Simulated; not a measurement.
# Rh2SmGe2, PBEsol: a self-consistent calculation at fixed positions

Program: an electronic-structure code (development build), plane waves with its own PAW datasets. The cell matches entry 1538020 of the Crystallography Open Database, at 0.988 times its volume per atom.

## Input

Lengths are in Å, energies in eV and positions fractional. Keys for the starting density, mixing and convergence are left out.

```yaml
crystal:
  lattice:
    - [0.0, 4.108824, 0.0]
    - [4.108824, 0.0, 0.0]
    - [2.054412, 2.054412, -5.132294]
  atoms:
    - { symbol: Rh, position: [0.75, 0.25, 0.5] }
    - { symbol: Rh, position: [0.25, 0.75, 0.5] }
    - { symbol: Sm, position: [0.0, 0.0, 0.0] }
    - { symbol: Ge, position: [0.375, 0.375, 0.25] }
    - { symbol: Ge, position: [0.625, 0.625, 0.75] }
kpoints:
  mp_grid: { grid: [5, 5, 4], shift: [0.0, 0.0, 0.5] }
magnetization:
  spin_polarized: false
scf:
  occupations: { method: fermi_dirac }
  lower_state_search: "off"
hamiltonian:
  pseudopotentials: { kind: paw }
  xc: pbesol
basis:
  ecutwfc: 420
```

## Result

- Free energy: -29329.4805 eV per cell, -5865.8961 eV per atom (its zero depends on the PAW datasets)
- Energy extrapolated to zero smearing: -29329.0582 eV per cell
- Valence electrons: 78
- k-points at the start of the run: 30
- Spin: not polarised

Electrons near each atom are the smooth valence density's integral over a sphere (radii in Å: Rh 1.40, Sm 1.40, Ge 1.40). The spheres may overlap, only waves up to 11 Å⁻¹ are summed, and the values aren't ionic charges.

| Atom | Electrons |
|---|---|
| Rh 1 | 16.50 |
| Rh 2 | 16.50 |
| Sm 3 | 13.76 |
| Ge 4 | 13.47 |
| Ge 5 | 13.47 |

Long-wave Fourier components of the smooth valence density, as its integral over the cell times exp(-iG·r), in electrons:

| h k l | d, Å | Re | Im |
|---|---|---|---|
| 0 0 1 | 5.132 | -16.2 | 0.00 |
| 0 1 0 | 3.815 | -4.83 | 0.00 |
| 0 1 1 | 3.815 | -4.83 | 0.00 |
| 1 0 0 | 3.815 | -4.83 | 0.00 |
| 1 0 1 | 3.815 | -4.83 | 0.00 |
| 1 1 1 | 2.905 | 6.47 | 0.00 |
| 1 -1 0 | 2.905 | 6.47 | 0.00 |
| 0 1 2 | 2.629 | 20.1 | 0.00 |
| 0 1 -1 | 2.629 | 20.1 | 0.00 |
| 1 0 2 | 2.629 | 20.1 | 0.00 |
| 1 0 -1 | 2.629 | 20.1 | 0.00 |
| 0 0 2 | 2.566 | 7.96 | 0.00 |
| 1 1 0 | 2.528 | 25.2 | 0.00 |
| 1 1 2 | 2.528 | 25.2 | 0.00 |

This state isn't known to be the ground state.
